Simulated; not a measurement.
# Cs2Ag2S8, a composed functional: a self-consistent calculation at fixed positions

Program: an electronic-structure code (development build), plane waves with its own PAW datasets. The cell is a known structure type with other elements put in, at an estimated volume. It was generated, and needn't be a real material.

## Input

Lengths are in Å, energies in eV and positions fractional. Keys for the starting density, mixing and convergence are left out.

```yaml
crystal:
  lattice:
    - [5.469014, 0.0, 0.0]
    - [-2.534338, 6.833978, 0.0]
    - [-1.11578, -2.974193, 8.652471]
  atoms:
    - { symbol: Cs, position: [0.37517, 0.64348, 0.25853] }
    - { symbol: Cs, position: [0.62483, 0.35652, 0.74147] }
    - { symbol: Ag, position: [0.2537, 0.0084, 0.0099] }
    - { symbol: Ag, position: [0.7463, 0.9916, 0.9901] }
    - { symbol: S, position: [0.0118, 0.0825, 0.8176] }
    - { symbol: S, position: [0.9882, 0.9175, 0.1824] }
    - { symbol: S, position: [0.6742, 0.2811, 0.1364] }
    - { symbol: S, position: [0.3258, 0.7189, 0.8636] }
    - { symbol: S, position: [0.0858, 0.186, 0.3682] }
    - { symbol: S, position: [0.9142, 0.814, 0.6318] }
    - { symbol: S, position: [0.7403, 0.2422, 0.3517] }
    - { symbol: S, position: [0.2597, 0.7578, 0.6483] }
kpoints:
  mp_grid: { grid: [4, 3, 2], shift: [0.5, 0.5, 0.0] }
magnetization:
  spin_polarized: false
scf:
  occupations: { method: fermi_dirac, width: 0.1415 }
  lower_state_search: "off"
hamiltonian:
  pseudopotentials: { kind: paw }
  xc: { exchange: r2scan, correlation: pbe }
basis:
  ecutwfc: 500
```

## Result

- Free energy: -33829.3126 eV per cell, -2819.1094 eV per atom (its zero depends on the PAW datasets)
- Energy extrapolated to zero smearing: -33829.3110 eV per cell
- Valence electrons: 104
- k-points at the start of the run: 12
- Spin: not polarised

Electrons near each atom are the smooth valence density's integral over a sphere (radii in Å: Cs 1.40, Ag 1.40, S 1.32). The spheres may overlap, only waves up to 11 Å⁻¹ are summed, and the values aren't ionic charges.

| Atom | Electrons |
|---|---|
| Cs 1 | 6.69 |
| Cs 2 | 6.69 |
| Ag 3 | 18.51 |
| Ag 4 | 18.51 |
| S 5 | 5.61 |
| S 6 | 5.61 |
| S 7 | 5.60 |
| S 8 | 5.60 |
| S 9 | 5.53 |
| S 10 | 5.53 |
| S 11 | 5.54 |
| S 12 | 5.54 |

Long-wave Fourier components of the smooth valence density, as its integral over the cell times exp(-iG·r), in electrons:

| h k l | d, Å | Re | Im |
|---|---|---|---|
| 0 0 1 | 8.652 | 32.9 | 0.00 |
| 0 1 0 | 6.463 | 37.1 | 0.00 |
| 0 1 -1 | 6.241 | 41.0 | 0.00 |
| 1 -1 0 | 5.024 | -0.93 | 0.00 |
| 1 0 0 | 4.986 | 3.01 | 0.00 |
| 1 0 -1 | 4.837 | -4.34 | 0.00 |
| 0 1 1 | 4.521 | 24.8 | 0.00 |
| 1 -1 1 | 4.378 | 4.67 | 0.00 |
| 0 0 2 | 4.326 | 10.8 | 0.00 |
| 1 -1 -1 | 4.313 | -4.17 | 0.00 |
| 0 1 -2 | 4.299 | 23.1 | 0.00 |
| 1 0 1 | 3.940 | -3.23 | 0.00 |
| 1 0 -2 | 3.727 | 0.22 | 0.00 |
| 1 1 -1 | 3.544 | 2.65 | 0.00 |

This state isn't known to be the ground state.
